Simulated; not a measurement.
# W2O6Na2, r2SCAN: a self-consistent calculation at fixed positions

Program: an electronic-structure code (development build), plane waves with its own PAW datasets. The cell is a known structure type with other elements put in, at an estimated volume. It was generated, and needn't be a real material.

## Input

Lengths are in Å, energies in eV and positions fractional. Keys for the starting density, mixing and convergence are left out.

```yaml
crystal:
  lattice:
    - [4.01915299, 0.0, 0.0]
    - [0.0, 4.01915299, 0.0]
    - [0.0, 0.0, 8.03830599]
  atoms:
    - { symbol: W, position: [0.0, 0.0, 0.0], spin: 1.0 }
    - { symbol: W, position: [0.0, 0.0, 0.5], spin: -1.0 }
    - { symbol: O, position: [0.5, 0.0, 0.0] }
    - { symbol: O, position: [0.5, 0.0, 0.5] }
    - { symbol: O, position: [0.0, 0.5, 0.0] }
    - { symbol: O, position: [0.0, 0.5, 0.5] }
    - { symbol: O, position: [0.0, 0.0, 0.25] }
    - { symbol: O, position: [0.0, 0.0, 0.75] }
    - { symbol: Na, position: [0.5, 0.5, 0.25] }
    - { symbol: Na, position: [0.5, 0.5, 0.75] }
kpoints:
  mp_grid: { grid: [5, 5, 3], shift: [0.5, 0.5, 0.0] }
magnetization:
  spin_polarized: true
scf:
  occupations: { method: fermi_dirac }
hamiltonian:
  pseudopotentials: { kind: paw }
  xc: r2scan
basis:
  ecutwfc: 500
```

## Result

- Free energy: -27189.8610 eV per cell, -2718.9861 eV per atom (its zero depends on the PAW datasets)
- Energy extrapolated to zero smearing: -27189.8314 eV per cell
- Valence electrons: 82
- k-points at the start of the run: 12
- Spin: collinear, with every site's spin moment under 0.01 μB

Electrons near each atom are the smooth valence density's integral over a sphere (radii in Å: W 1.40, O 0.95, Na 1.40). The spheres may overlap, only waves up to 11 Å⁻¹ are summed, and the values aren't ionic charges.

| Atom | Electrons |
|---|---|
| W 1 | 12.76 |
| W 2 | 12.76 |
| O 3 | 5.74 |
| O 4 | 5.74 |
| O 5 | 5.74 |
| O 6 | 5.74 |
| O 7 | 5.74 |
| O 8 | 5.74 |
| Na 9 | 8.17 |
| Na 10 | 8.17 |

Long-wave Fourier components of the smooth valence density, as its integral over the cell times exp(-iG·r), in electrons:

| h k l | d, Å | Re | Im |
|---|---|---|---|
| 0 0 2 | 4.019 | 14.1 | 0.00 |
| 0 1 0 | 4.019 | 14.1 | 0.00 |
| 1 0 0 | 4.019 | 14.1 | 0.00 |
| 0 1 2 | 2.842 | 17.7 | 0.00 |
| 0 1 -2 | 2.842 | 17.7 | 0.00 |
| 1 0 2 | 2.842 | 17.7 | 0.00 |
| 1 0 -2 | 2.842 | 17.7 | 0.00 |
| 1 1 0 | 2.842 | 17.7 | 0.00 |
| 1 -1 0 | 2.842 | 17.7 | 0.00 |
| 1 1 2 | 2.321 | -23.3 | 0.00 |
| 1 1 -2 | 2.321 | -23.3 | 0.00 |
| 1 -1 2 | 2.321 | -23.3 | 0.00 |
| 1 -1 -2 | 2.321 | -23.3 | 0.00 |
| 0 0 4 | 2.010 | 36.9 | 0.00 |

This state isn't known to be the ground state.
